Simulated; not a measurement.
# Nd2Ti2Se2O5, PBE: a self-consistent calculation at fixed positions

Program: an electronic-structure code (development build), plane waves with its own PAW datasets. The cell is a known structure type with other elements put in, then strained and with its atoms displaced. It was generated, and needn't be a real material.

## Input

Lengths are in Å, energies in eV and positions fractional. Keys for the starting density, mixing and convergence are left out.

```yaml
crystal:
  lattice:
    - [-0.023919, 4.04293, 0.091423]
    - [3.903081, -0.023919, 0.03076]
    - [1.84742, 1.735594, -11.558685]
  atoms:
    - { symbol: Nd, position: [0.309554, 0.296295, 0.33758] }
    - { symbol: Nd, position: [0.655796, 0.67649, 0.679822] }
    - { symbol: Ti, position: [0.084042, 0.110547, 0.83779] }
    - { symbol: Ti, position: [0.927587, 0.90702, 0.161777] }
    - { symbol: Se, position: [0.239948, 0.211524, 0.601419] }
    - { symbol: Se, position: [0.787578, 0.799886, 0.398159] }
    - { symbol: O, position: [0.610979, 0.108072, 0.813016] }
    - { symbol: O, position: [0.123072, 0.590104, 0.800926] }
    - { symbol: O, position: [0.381643, 0.890657, 0.189599] }
    - { symbol: O, position: [0.917182, 0.406337, 0.206895] }
    - { symbol: O, position: [0.019204, 0.031398, 0.997357] }
kpoints:
  mp_grid: { grid: [5, 5, 2], shift: [0.5, 0.0, 0.0] }
magnetization:
  spin_polarized: false
scf:
  occupations: { method: fermi_dirac }
  lower_state_search: "off"
hamiltonian:
  pseudopotentials: { kind: paw }
  xc: pbe
basis:
  ecutwfc: 420
```

## Result

- Free energy: -33450.6235 eV per cell, -3040.9658 eV per atom (its zero depends on the PAW datasets)
- Energy extrapolated to zero smearing: -33450.0111 eV per cell
- Valence electrons: 114
- k-points at the start of the run: 26
- Spin: not polarised

Electrons near each atom are the smooth valence density's integral over a sphere (radii in Å: Nd 1.40, Ti 1.40, Se 1.40, O 0.95). The spheres may overlap, only waves up to 11 Å⁻¹ are summed, and the values aren't ionic charges.

| Atom | Electrons |
|---|---|
| Nd 1 | 11.56 |
| Nd 2 | 11.58 |
| Ti 3 | 11.72 |
| Ti 4 | 11.48 |
| Se 5 | 15.23 |
| Se 6 | 15.24 |
| O 7 | 5.67 |
| O 8 | 5.72 |
| O 9 | 5.66 |
| O 10 | 5.69 |
| O 11 | 5.65 |

Long-wave Fourier components of the smooth valence density, as its integral over the cell times exp(-iG·r), in electrons:

| h k l | d, Å | Re | Im |
|---|---|---|---|
| 0 0 1 | 11.610 | -11.6 | 0.64 |
| 0 0 2 | 5.805 | -24.3 | 2.09 |
| 1 0 0 | 4.011 | 16.4 | -3.66 |
| 1 0 1 | 3.949 | 21.1 | -4.02 |
| 0 0 3 | 3.870 | -3.53 | -1.73 |
| 0 1 0 | 3.859 | 18.6 | -2.65 |
| 0 1 1 | 3.838 | 19.7 | -2.34 |
| 1 0 -1 | 3.651 | 4.43 | 3.88 |
| 1 0 2 | 3.515 | -3.36 | 1.97 |
| 0 1 -1 | 3.507 | -0.52 | 1.96 |
| 0 1 2 | 3.462 | 5.25 | -0.72 |
| 1 0 -2 | 3.120 | 8.16 | -2.63 |
| 0 1 -2 | 3.012 | 6.07 | -2.28 |
| 1 0 3 | 2.980 | 8.48 | 0.39 |

This state isn't known to be the ground state.
